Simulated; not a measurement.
# C4OSH3F5, PBE: a self-consistent calculation at fixed positions

Program: an electronic-structure code (development build), plane waves with its own PAW datasets. The system is an isolated atom, molecule or cluster in a periodic box.

## Input

Lengths are in Å, energies in eV and positions fractional. Keys for the starting density, mixing and convergence are left out.

```yaml
crystal:
  lattice:
    - [13.518925, 0.0, 0.0]
    - [0.0, 12.661397, 0.0]
    - [0.0, 0.0, 12.319453]
  atoms:
    - { symbol: C, position: [0.39782919, 0.540070236, 0.449829244] }
    - { symbol: O, position: [0.459887801, 0.551520286, 0.532990518] }
    - { symbol: C, position: [0.558579236, 0.519053918, 0.495228884] }
    - { symbol: C, position: [0.57899753, 0.42203345, 0.498673731] }
    - { symbol: C, position: [0.62289932, 0.606202184, 0.444052726] }
    - { symbol: S, position: [0.511911553, 0.327448649, 0.546710371] }
    - { symbol: H, position: [0.306678036, 0.547043626, 0.474158109] }
    - { symbol: H, position: [0.397401752, 0.455065066, 0.419013738] }
    - { symbol: F, position: [0.402493689, 0.612856202, 0.369645171] }
    - { symbol: F, position: [0.675528151, 0.397815952, 0.454945637] }
    - { symbol: F, position: [0.646843881, 0.591031865, 0.336537445] }
    - { symbol: F, position: [0.693321964, 0.618751522, 0.522499007] }
    - { symbol: H, position: [0.572796443, 0.672551351, 0.455618526] }
    - { symbol: F, position: [0.469872361, 0.373562706, 0.663462555] }
kpoints:
  mp_grid: { grid: [1, 1, 1], shift: [0.0, 0.0, 0.0] }
magnetization:
  spin_polarized: false
scf:
  occupations: { method: fermi_dirac }
  lower_state_search: "off"
hamiltonian:
  pseudopotentials: { kind: paw }
  xc: pbe
basis:
  ecutwfc: 420
```

## Result

- Free energy: -6554.9052 eV per cell, -468.2075 eV per atom (its zero depends on the PAW datasets)
- Energy extrapolated to zero smearing: -6554.9052 eV per cell
- Valence electrons: 66
- k-points at the start of the run: 1
- Spin: not polarised

Electrons near each atom are the smooth valence density's integral over a sphere (radii in Å: C 1.06, O 0.95, S 1.32, H 0.66, F 0.96). The spheres may overlap, only waves up to 11 Å⁻¹ are summed, and the values aren't ionic charges.

| Atom | Electrons |
|---|---|
| C 1 | 5.16 |
| O 2 | 5.99 |
| C 3 | 4.84 |
| C 4 | 4.98 |
| C 5 | 5.13 |
| S 6 | 6.17 |
| H 7 | 0.71 |
| H 8 | 0.84 |
| F 9 | 6.85 |
| F 10 | 6.73 |
| F 11 | 6.79 |
| F 12 | 6.82 |
| H 13 | 0.90 |
| F 14 | 6.71 |

Long-wave Fourier components of the smooth valence density, as its integral over the cell times exp(-iG·r), in electrons:

| h k l | d, Å | Re | Im |
|---|---|---|---|
| 1 0 0 | 13.519 | -48.4 | 14.4 |
| 0 1 0 | 12.661 | -51.0 | 3.60 |
| 0 0 1 | 12.319 | -54.0 | -6.67 |
| 1 1 0 | 9.241 | 35.4 | -10.5 |
| 1 -1 0 | 9.241 | 38.9 | -10.9 |
| 1 0 1 | 9.106 | 42.9 | -10.8 |
| 1 0 -1 | 9.106 | 35.2 | -15.3 |
| 0 1 1 | 8.830 | 53.0 | 3.60 |
| 0 1 -1 | 8.830 | 31.0 | -9.34 |
| 1 1 1 | 7.393 | -42.3 | 5.61 |
| 1 1 -1 | 7.393 | -16.8 | 13.4 |
| 1 -1 1 | 7.393 | -24.5 | 7.69 |
| 1 -1 -1 | 7.393 | -37.5 | 11.2 |
| 2 0 0 | 6.760 | 13.1 | -9.92 |

This state isn't known to be the ground state.
